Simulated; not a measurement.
# Rb3F6Zn, r2SCAN: a self-consistent calculation at fixed positions

Program: an electronic-structure code (development build), plane waves with its own PAW datasets. The cell is a known structure type with other elements put in, at an estimated volume. It was generated, and needn't be a real material.

## Input

Lengths are in Å, energies in eV and positions fractional. Keys for the starting density, mixing and convergence are left out.

```yaml
crystal:
  lattice:
    - [0.0, 6.407342, 0.0]
    - [6.407342, 0.0, 0.0]
    - [3.203671, 3.203671, -4.626434]
  atoms:
    - { symbol: Rb, position: [0.5, 0.5, 0.0] }
    - { symbol: F, position: [0.21, 0.21, 0.58] }
    - { symbol: F, position: [0.79, 0.79, 0.42] }
    - { symbol: Rb, position: [0.75, 0.25, 0.5] }
    - { symbol: Rb, position: [0.25, 0.75, 0.5] }
    - { symbol: F, position: [0.0, 0.29, 0.0] }
    - { symbol: F, position: [0.29, 0.0, 0.0] }
    - { symbol: F, position: [0.0, 0.71, 0.0] }
    - { symbol: F, position: [0.71, 0.0, 0.0] }
    - { symbol: Zn, position: [0.0, 0.0, 0.0] }
kpoints:
  mp_grid: { grid: [4, 4, 4], shift: [0.0, 0.0, 0.5] }
magnetization:
  spin_polarized: false
scf:
  occupations: { method: gaussian, width: 0.1007 }
  lower_state_search: "off"
hamiltonian:
  pseudopotentials: { kind: paw }
  xc: r2scan
basis:
  ecutwfc: 500
```

## Result

- Free energy: -18025.9344 eV per cell, -1802.5934 eV per atom (its zero depends on the PAW datasets)
- Energy extrapolated to zero smearing: -18025.9181 eV per cell
- Valence electrons: 81
- k-points at the start of the run: 11
- Spin: not polarised

Electrons near each atom are the smooth valence density's integral over a sphere (radii in Å: Rb 1.40, F 0.96, Zn 1.40). The spheres may overlap, only waves up to 11 Å⁻¹ are summed, and the values aren't ionic charges.

| Atom | Electrons |
|---|---|
| Rb 1 | 7.42 |
| F 2 | 6.72 |
| F 3 | 6.72 |
| Rb 4 | 7.49 |
| Rb 5 | 7.49 |
| F 6 | 6.72 |
| F 7 | 6.72 |
| F 8 | 6.72 |
| F 9 | 6.72 |
| Zn 10 | 12.71 |

Long-wave Fourier components of the smooth valence density, as its integral over the cell times exp(-iG·r), in electrons:

| h k l | d, Å | Re | Im |
|---|---|---|---|
| 0 1 0 | 5.268 | 16.8 | 0.00 |
| 0 1 1 | 5.268 | 16.8 | 0.00 |
| 1 0 0 | 5.268 | 16.8 | 0.00 |
| 1 0 1 | 5.268 | 16.8 | 0.00 |
| 0 0 1 | 4.626 | 18.0 | 0.00 |
| 1 1 1 | 4.531 | 10.1 | 0.00 |
| 1 -1 0 | 4.531 | 10.1 | 0.00 |
| 1 1 0 | 3.237 | 6.42 | 0.00 |
| 1 1 2 | 3.237 | 6.42 | 0.00 |
| 1 -1 1 | 3.237 | 6.42 | 0.00 |
| 1 -1 -1 | 3.237 | 6.42 | 0.00 |
| 0 2 1 | 3.204 | 35.1 | 0.00 |
| 2 0 1 | 3.204 | 35.1 | 0.00 |
| 0 1 2 | 2.779 | 4.81 | 0.00 |

This state isn't known to be the ground state.
